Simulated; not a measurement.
# MnSnIr, a composed functional: a self-consistent calculation at fixed positions

Program: an electronic-structure code (development build), plane waves with its own PAW datasets. The cell is strained, with displaced atoms. It was generated, and needn't be a real material.

## Input

Lengths are in Å, energies in eV and positions fractional. Keys for the starting density, mixing and convergence are left out.

```yaml
crystal:
  lattice:
    - [-0.096466, 3.132262, 3.067404]
    - [3.056386, -0.00505, 2.975988]
    - [3.086891, 3.07135, -0.035555]
  atoms:
    - { symbol: Mn, position: [0.943671, 0.940757, 0.991086], spin: 4.5 }
    - { symbol: Sn, position: [0.239077, 0.254095, 0.2656] }
    - { symbol: Ir, position: [0.485217, 0.469558, 0.532526], spin: 1.0 }
kpoints:
  mp_grid: { grid: [3, 3, 3], shift: [0, 0, 0] }
magnetization:
  spin_polarized: true
scf:
  occupations: { method: fermi_dirac }
hamiltonian:
  pseudopotentials: { kind: paw }
  xc:
    exchange: hjs_pbesol
    correlation: pbesol
    exx: { coeff: 0.19, omega: 0.286 }
basis:
  ecutwfc: 420
```

## Result

The hybrid ran on the mesh above. Its free energy and density were then corrected to a 5×5×5 mesh, by adding the change that a PBEsol run showed between the two meshes.

- Free energy: -21668.6958 eV per cell, -7222.8986 eV per atom (its zero depends on the PAW datasets)
- Valence electrons: 46
- k-points at the start of the run: 14
- Spin: collinear
- Total spin moment of the cell: about 4.4 μB

Electrons near each atom are the smooth valence density's integral over a sphere (radii in Å: Mn 1.40, Sn 1.40, Ir 1.40). The spheres may overlap, only waves up to 11 Å⁻¹ are summed, and the values aren't ionic charges. The spin moments are the program's own, from other spheres that don't overlap.

| Atom | Electrons | Spin moment, μB |
|---|---|---|
| Mn 1 | 14.17 | 4.04 |
| Sn 2 | 12.67 | -0.04 |
| Ir 3 | 16.00 | 0.24 |

Long-wave Fourier components of the smooth valence density, as the integral over the cell of the density times exp(-iG·r), in electrons:

| h k l | d, Å | Re | Im |
|---|---|---|---|
| 1 0 0 | 3.661 | -0.38 | -6.54 |
| 0 0 1 | 3.567 | -0.97 | -6.21 |
| 0 1 0 | 3.518 | -1.06 | -7.24 |
| 1 1 1 | 3.512 | -2.96 | 16.2 |
| 0 1 1 | 3.117 | 11.5 | 5.31 |
| 1 0 1 | 3.103 | 11.5 | 3.30 |
| 1 1 0 | 3.037 | 9.16 | 9.41 |
| 1 -1 0 | 2.222 | 20.9 | -0.25 |
| 1 0 -1 | 2.221 | 20.3 | 5.40 |
| 2 1 1 | 2.190 | 15.9 | 8.69 |
| 1 1 2 | 2.177 | 17.8 | 4.39 |
| 0 1 -1 | 2.152 | 19.3 | 5.39 |
| 1 2 1 | 2.132 | 15.0 | 8.59 |
| 1 -1 -1 | 1.911 | 1.05 | 3.69 |

This state isn't known to be the ground state. The atoms' spin moments are those before the correction to the finer mesh.
